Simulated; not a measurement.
# Cr4S8Cd2, revPBE: a self-consistent calculation at fixed positions

Program: an electronic-structure code (development build), plane waves with its own PAW datasets. The cell is strained, with displaced atoms. It was generated, and needn't be a real material.

## Input

Lengths are in Å, energies in eV and positions fractional. Keys for the starting density, mixing and convergence are left out.

```yaml
crystal:
  lattice:
    - [0.012093, 5.227168, 5.198295]
    - [5.233646, 0.004041, 5.206347]
    - [5.23338, 5.234953, 0.004307]
  atoms:
    - { symbol: Cr, position: [0.626066, 0.631288, 0.616482] }
    - { symbol: Cr, position: [0.125594, 0.621129, 0.629628] }
    - { symbol: Cr, position: [0.614436, 0.611355, 0.128952] }
    - { symbol: Cr, position: [0.620777, 0.12389, 0.621703] }
    - { symbol: S, position: [0.385769, 0.388082, 0.39985] }
    - { symbol: S, position: [0.420401, 0.855647, 0.862439] }
    - { symbol: S, position: [0.383886, 0.385215, 0.841911] }
    - { symbol: S, position: [0.856525, 0.431275, 0.854228] }
    - { symbol: S, position: [0.833755, 0.381537, 0.394661] }
    - { symbol: S, position: [0.852749, 0.870423, 0.858073] }
    - { symbol: S, position: [0.387096, 0.834223, 0.394652] }
    - { symbol: S, position: [0.872132, 0.84534, 0.419839] }
    - { symbol: Cd, position: [0.008464, 0.004378, 0.987707] }
    - { symbol: Cd, position: [0.240996, 0.247243, 0.251417] }
kpoints:
  mp_grid: { grid: [3, 3, 3], shift: [0.0, 0.0, 0.5] }
magnetization:
  spin_polarized: false
scf:
  occupations: { method: fermi_dirac }
  lower_state_search: "off"
hamiltonian:
  pseudopotentials: { kind: paw }
  xc: revpbe
basis:
  ecutwfc: 420
```

## Result

- Free energy: -37285.0508 eV per cell, -2663.2179 eV per atom (its zero depends on the PAW datasets)
- Energy extrapolated to zero smearing: -37284.5649 eV per cell
- Valence electrons: 144
- k-points at the start of the run: 14
- Spin: not polarised

Electrons near each atom are the smooth valence density's integral over a sphere (radii in Å: Cr 1.40, S 1.32, Cd 1.40). The spheres may overlap, only waves up to 11 Å⁻¹ are summed, and the values aren't ionic charges.

| Atom | Electrons |
|---|---|
| Cr 1 | 13.25 |
| Cr 2 | 13.28 |
| Cr 3 | 13.21 |
| Cr 4 | 13.23 |
| S 5 | 5.40 |
| S 6 | 5.39 |
| S 7 | 5.35 |
| S 8 | 5.39 |
| S 9 | 5.37 |
| S 10 | 5.32 |
| S 11 | 5.36 |
| S 12 | 5.35 |
| Cd 13 | 18.74 |
| Cd 14 | 18.81 |

Long-wave Fourier components of the smooth valence density, as its integral over the cell times exp(-iG·r), in electrons:

| h k l | d, Å | Re | Im |
|---|---|---|---|
| 1 1 1 | 6.034 | -3.21 | -4.91 |
| 0 1 0 | 6.028 | -3.83 | 2.63 |
| 0 0 1 | 6.027 | -4.64 | 4.79 |
| 1 0 0 | 6.016 | -3.06 | 1.55 |
| 1 0 1 | 5.229 | -0.11 | -0.53 |
| 0 1 1 | 5.227 | -0.85 | 0.58 |
| 1 1 0 | 5.200 | 0.12 | -2.36 |
| 1 1 2 | 3.701 | 31.1 | 0.82 |
| 1 -1 0 | 3.693 | 31.0 | 0.22 |
| 1 2 1 | 3.691 | 30.8 | 4.42 |
| 0 1 -1 | 3.689 | 31.1 | -2.50 |
| 2 1 1 | 3.686 | 30.7 | 3.76 |
| 1 0 -1 | 3.682 | 30.7 | -2.42 |
| 1 2 2 | 3.155 | 30.0 | -24.3 |

This state isn't known to be the ground state.
